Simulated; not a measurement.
# Cs, r2SCAN: a self-consistent calculation at fixed positions

Program: an electronic-structure code (development build), plane waves with its own PAW datasets. The cell is a known structure type with other elements put in, at an estimated volume. It was generated, and needn't be a real material.

## Input

Lengths are in Å, energies in eV and positions fractional. Keys for the starting density, mixing and convergence are left out.

```yaml
crystal:
  lattice:
    - [-2.294936, 2.294936, 2.294936]
    - [2.294936, -2.294936, 2.294936]
    - [2.294936, 2.294936, -2.294936]
  atoms:
    - { symbol: Cs, position: [0.0, 0.0, 0.0] }
kpoints:
  mp_grid: { grid: [6, 6, 6], shift: [0.5, 0.5, 0.5] }
magnetization:
  spin_polarized: false
scf:
  occupations: { method: fermi_dirac }
  lower_state_search: "off"
hamiltonian:
  pseudopotentials: { kind: paw }
  xc: r2scan
basis:
  ecutwfc: 500
```

## Result

- Free energy: -5685.1961 eV per cell, -5685.1961 eV per atom (its zero depends on the PAW datasets)
- Energy extrapolated to zero smearing: -5685.1679 eV per cell
- Valence electrons: 9
- k-points at the start of the run: 14
- Spin: not polarised

Electrons near each atom are the smooth valence density's integral over a sphere (radii in Å: Cs 1.40). The spheres may overlap, only waves up to 11 Å⁻¹ are summed, and the values aren't ionic charges.

| Atom | Electrons |
|---|---|
| Cs 1 | 6.71 |

Long-wave Fourier components of the smooth valence density, as its integral over the cell times exp(-iG·r), in electrons:

| h k l | d, Å | Re | Im |
|---|---|---|---|
| 0 0 1 | 3.245 | 3.40 | 0.00 |
| 0 1 0 | 3.245 | 3.40 | 0.00 |
| 0 1 -1 | 3.245 | 3.40 | 0.00 |
| 1 0 0 | 3.245 | 3.40 | 0.00 |
| 1 0 -1 | 3.245 | 3.40 | 0.00 |
| 1 -1 0 | 3.245 | 3.40 | 0.00 |
| 1 1 -1 | 2.295 | 1.37 | 0.00 |
| 1 -1 1 | 2.295 | 1.37 | 0.00 |
| 1 -1 -1 | 2.295 | 1.37 | 0.00 |
| 0 1 1 | 1.874 | 0.30 | 0.00 |
| 0 1 -2 | 1.874 | 0.30 | 0.00 |
| 0 2 -1 | 1.874 | 0.30 | 0.00 |
| 1 0 1 | 1.874 | 0.30 | 0.00 |
| 1 0 -2 | 1.874 | 0.30 | 0.00 |

This state isn't known to be the ground state.
